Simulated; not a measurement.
# N8C4Pb4, r2SCAN: a self-consistent calculation at fixed positions

Program: an electronic-structure code (development build), plane waves with its own PAW datasets. The cell matches entry 2310547 of the Crystallography Open Database, at 0.979 times its volume per atom.

## Input

Lengths are in Å, energies in eV and positions fractional. Keys for the starting density, mixing and convergence are left out.

```yaml
crystal:
  lattice:
    - [5.513854, 0.0, 0.0]
    - [0.0, 11.649296, 0.0]
    - [0.0, 0.0, 3.83974]
  atoms:
    - { symbol: "N", position: [0.43, 0.144, 0.475] }
    - { symbol: "N", position: [0.57, 0.856, 0.975] }
    - { symbol: "N", position: [0.07, 0.644, 0.975] }
    - { symbol: "N", position: [0.93, 0.356, 0.475] }
    - { symbol: C, position: [0.62, 0.102, 0.46] }
    - { symbol: C, position: [0.38, 0.898, 0.96] }
    - { symbol: C, position: [0.88, 0.602, 0.96] }
    - { symbol: C, position: [0.12, 0.398, 0.46] }
    - { symbol: Pb, position: [0.1071, 0.1359, 0.0] }
    - { symbol: Pb, position: [0.8929, 0.8641, 0.5] }
    - { symbol: Pb, position: [0.3929, 0.6359, 0.5] }
    - { symbol: Pb, position: [0.6071, 0.3641, 0.0] }
    - { symbol: "N", position: [0.826, 0.059, 0.45] }
    - { symbol: "N", position: [0.174, 0.941, 0.95] }
    - { symbol: "N", position: [0.674, 0.559, 0.95] }
    - { symbol: "N", position: [0.326, 0.441, 0.45] }
kpoints:
  mp_grid: { grid: [3, 2, 5], shift: [0.0, 0.0, 0.5] }
magnetization:
  spin_polarized: false
scf:
  occupations: { method: gaussian, width: 0.0221 }
  lower_state_search: "off"
hamiltonian:
  pseudopotentials: { kind: paw }
  xc: r2scan
basis:
  ecutwfc: 500
```

## Result

- Free energy: -51767.0115 eV per cell, -3235.4382 eV per atom (its zero depends on the PAW datasets)
- Energy extrapolated to zero smearing: -51767.0115 eV per cell
- Valence electrons: 112
- k-points at the start of the run: 12
- Spin: not polarised

Electrons near each atom are the smooth valence density's integral over a sphere (radii in Å: N 1.02, C 1.06, Pb 1.40). The spheres may overlap, only waves up to 11 Å⁻¹ are summed, and the values aren't ionic charges.

| Atom | Electrons |
|---|---|
| N 1 | 5.45 |
| N 2 | 5.45 |
| N 3 | 5.45 |
| N 4 | 5.45 |
| C 5 | 5.46 |
| C 6 | 5.46 |
| C 7 | 5.46 |
| C 8 | 5.46 |
| Pb 9 | 11.87 |
| Pb 10 | 11.87 |
| Pb 11 | 11.87 |
| Pb 12 | 11.87 |
| N 13 | 5.35 |
| N 14 | 5.35 |
| N 15 | 5.35 |
| N 16 | 5.35 |

Long-wave Fourier components of the smooth valence density, as its integral over the cell times exp(-iG·r), in electrons:

| h k l | d, Å | Re | Im |
|---|---|---|---|
| 0 2 0 | 5.825 | 6.62 | 0.00 |
| 1 1 0 | 4.984 | 12.4 | 0.00 |
| 1 -1 0 | 4.984 | 12.4 | 0.00 |
| 1 2 0 | 4.004 | -13.1 | 0.00 |
| 1 -2 0 | 4.004 | 13.1 | 0.00 |
| 0 1 1 | 3.647 | -5.15 | -2.99 |
| 0 1 -1 | 3.647 | 5.15 | -2.99 |
| 1 3 0 | 3.175 | -3.55 | 0.00 |
| 1 -3 0 | 3.175 | -3.55 | 0.00 |
| 1 1 1 | 3.042 | 4.26 | -24.4 |
| 1 1 -1 | 3.042 | -4.26 | -24.4 |
| 1 -1 1 | 3.042 | 4.26 | -24.4 |
| 1 -1 -1 | 3.042 | -4.26 | -24.4 |
| 0 4 0 | 2.912 | -45.4 | 0.00 |

This state isn't known to be the ground state.
